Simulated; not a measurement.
# K4Ag2As2, PBE: a self-consistent calculation at fixed positions

Program: an electronic-structure code (development build), plane waves with its own PAW datasets. The cell is a known structure type with other elements put in, then strained and with its atoms displaced. It was generated, and needn't be a real material.

## Input

Lengths are in Å, energies in eV and positions fractional. Keys for the starting density, mixing and convergence are left out.

```yaml
crystal:
  lattice:
    - [5.026831, 4.168922, -0.072628]
    - [5.049195, -4.195631, -0.165811]
    - [0.151635, -0.070774, -6.41484]
  atoms:
    - { symbol: K, position: [0.664776, 0.961867, 0.723768] }
    - { symbol: K, position: [0.316102, 0.046081, 0.229584] }
    - { symbol: K, position: [0.957151, 0.667288, 0.273422] }
    - { symbol: K, position: [0.034122, 0.312127, 0.772464] }
    - { symbol: Ag, position: [0.494907, 0.494522, 0.003141] }
    - { symbol: Ag, position: [0.495531, 0.514898, 0.489541] }
    - { symbol: As, position: [0.21661, 0.797836, 0.755315] }
    - { symbol: As, position: [0.776911, 0.232171, 0.24272] }
kpoints:
  mp_grid: { grid: [3, 3, 3], shift: [0.5, 0.5, 0.0] }
magnetization:
  spin_polarized: false
scf:
  occupations: { method: gaussian, width: 0.0112 }
  lower_state_search: "off"
hamiltonian:
  pseudopotentials: { kind: paw }
  xc: pbe
basis:
  ecutwfc: 420
```

## Result

- Free energy: -31046.9987 eV per cell, -3880.8748 eV per atom (its zero depends on the PAW datasets)
- Energy extrapolated to zero smearing: -31046.9987 eV per cell
- Valence electrons: 104
- k-points at the start of the run: 14
- Spin: not polarised

Electrons near each atom are the smooth valence density's integral over a sphere (radii in Å: K 1.40, Ag 1.40, As 1.40). The spheres may overlap, only waves up to 11 Å⁻¹ are summed, and the values aren't ionic charges.

| Atom | Electrons |
|---|---|
| K 1 | 7.83 |
| K 2 | 7.83 |
| K 3 | 7.83 |
| K 4 | 7.82 |
| Ag 5 | 17.93 |
| Ag 6 | 17.89 |
| As 7 | 13.84 |
| As 8 | 13.87 |

Long-wave Fourier components of the smooth valence density, as the integral over the cell of the density times exp(-iG·r), in electrons:

| h k l | d, Å | Re | Im |
|---|---|---|---|
| 0 1 0 | 6.447 | -20.8 | -0.29 |
| 1 0 0 | 6.419 | -21.5 | -0.95 |
| 0 0 1 | 6.408 | 0.81 | -1.49 |
| 1 1 0 | 5.034 | 40.1 | -3.04 |
| 0 1 1 | 4.656 | -16.2 | 0.07 |
| 1 0 1 | 4.565 | 16.5 | -0.84 |
| 1 0 -1 | 4.505 | -15.7 | -3.32 |
| 0 1 -1 | 4.441 | 15.8 | -8.78 |
| 1 -1 0 | 4.181 | 2.57 | -0.90 |
| 1 1 1 | 4.053 | 1.97 | -1.54 |
| 1 1 -1 | 3.871 | 0.60 | -0.05 |
| 1 -1 -1 | 3.538 | 13.0 | -1.06 |
| 1 -1 1 | 3.467 | -13.7 | -2.49 |
| 0 2 0 | 3.224 | 10.1 | 0.75 |

This state isn't known to be the ground state.
